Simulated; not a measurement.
# Li2Br4Rb2, PBE: a self-consistent calculation at fixed positions

Program: an electronic-structure code (development build), plane waves with its own PAW datasets. The cell is strained, with displaced atoms. It was generated, and needn't be a real material.

## Input

Lengths are in Å, energies in eV and positions fractional. Keys for the starting density, mixing and convergence are left out.

```yaml
crystal:
  lattice:
    - [-0.099382, 4.68363, -0.062445]
    - [7.641364, -2.513979, 0.308045]
    - [-0.280264, 0.109522, -7.642466]
  atoms:
    - { symbol: Li, position: [0.090294, 0.20294, 0.248274] }
    - { symbol: Li, position: [0.908054, 0.80051, 0.742637] }
    - { symbol: Br, position: [0.99185, 0.991055, 0.997393] }
    - { symbol: Br, position: [0.003882, 0.996883, 0.501942] }
    - { symbol: Br, position: [0.306847, 0.613185, 0.744483] }
    - { symbol: Br, position: [0.692115, 0.394736, 0.247827] }
    - { symbol: Rb, position: [0.633892, 0.252106, 0.74968] }
    - { symbol: Rb, position: [0.375763, 0.74364, 0.254482] }
kpoints:
  mp_grid: { grid: [4, 3, 3], shift: [0.5, 0.5, 0.0] }
magnetization:
  spin_polarized: false
scf:
  occupations: { method: fermi_dirac }
  lower_state_search: "off"
hamiltonian:
  pseudopotentials: { kind: paw }
  xc: pbe
basis:
  ecutwfc: 420
```

## Result

- Free energy: -18089.9497 eV per cell, -2261.2437 eV per atom (its zero depends on the PAW datasets)
- Energy extrapolated to zero smearing: -18089.9497 eV per cell
- Valence electrons: 52
- k-points at the start of the run: 18
- Spin: not polarised

Electrons near each atom are the smooth valence density's integral over a sphere (radii in Å: Li 1.40, Br 1.40, Rb 1.40). The spheres may overlap, only waves up to 11 Å⁻¹ are summed, and the values aren't ionic charges.

| Atom | Electrons |
|---|---|
| Li 1 | 2.61 |
| Li 2 | 2.75 |
| Br 3 | 6.15 |
| Br 4 | 6.14 |
| Br 5 | 6.08 |
| Br 6 | 6.08 |
| Rb 7 | 7.44 |
| Rb 8 | 7.44 |

Long-wave Fourier components of the smooth valence density, as its integral over the cell times exp(-iG·r), in electrons:

| h k l | d, Å | Re | Im |
|---|---|---|---|
| 0 0 1 | 7.625 | -0.44 | 0.19 |
| 0 1 0 | 7.571 | 3.95 | 0.71 |
| 0 1 -1 | 5.578 | -1.97 | -0.85 |
| 0 1 1 | 5.189 | 2.05 | 0.28 |
| 1 -1 0 | 4.525 | 1.39 | 0.10 |
| 1 0 0 | 4.418 | 1.54 | 0.39 |
| 1 -1 1 | 3.972 | 2.28 | -0.47 |
| 1 0 1 | 3.827 | -2.07 | 0.93 |
| 1 0 -1 | 3.818 | 2.26 | 0.16 |
| 1 -1 -1 | 3.815 | -2.17 | 0.33 |
| 0 0 2 | 3.813 | -14.7 | -0.33 |
| 0 2 0 | 3.786 | -4.08 | 0.33 |
| 0 1 -2 | 3.509 | 12.4 | -0.06 |
| 1 -2 0 | 3.506 | 19.6 | -0.59 |

This state isn't known to be the ground state.
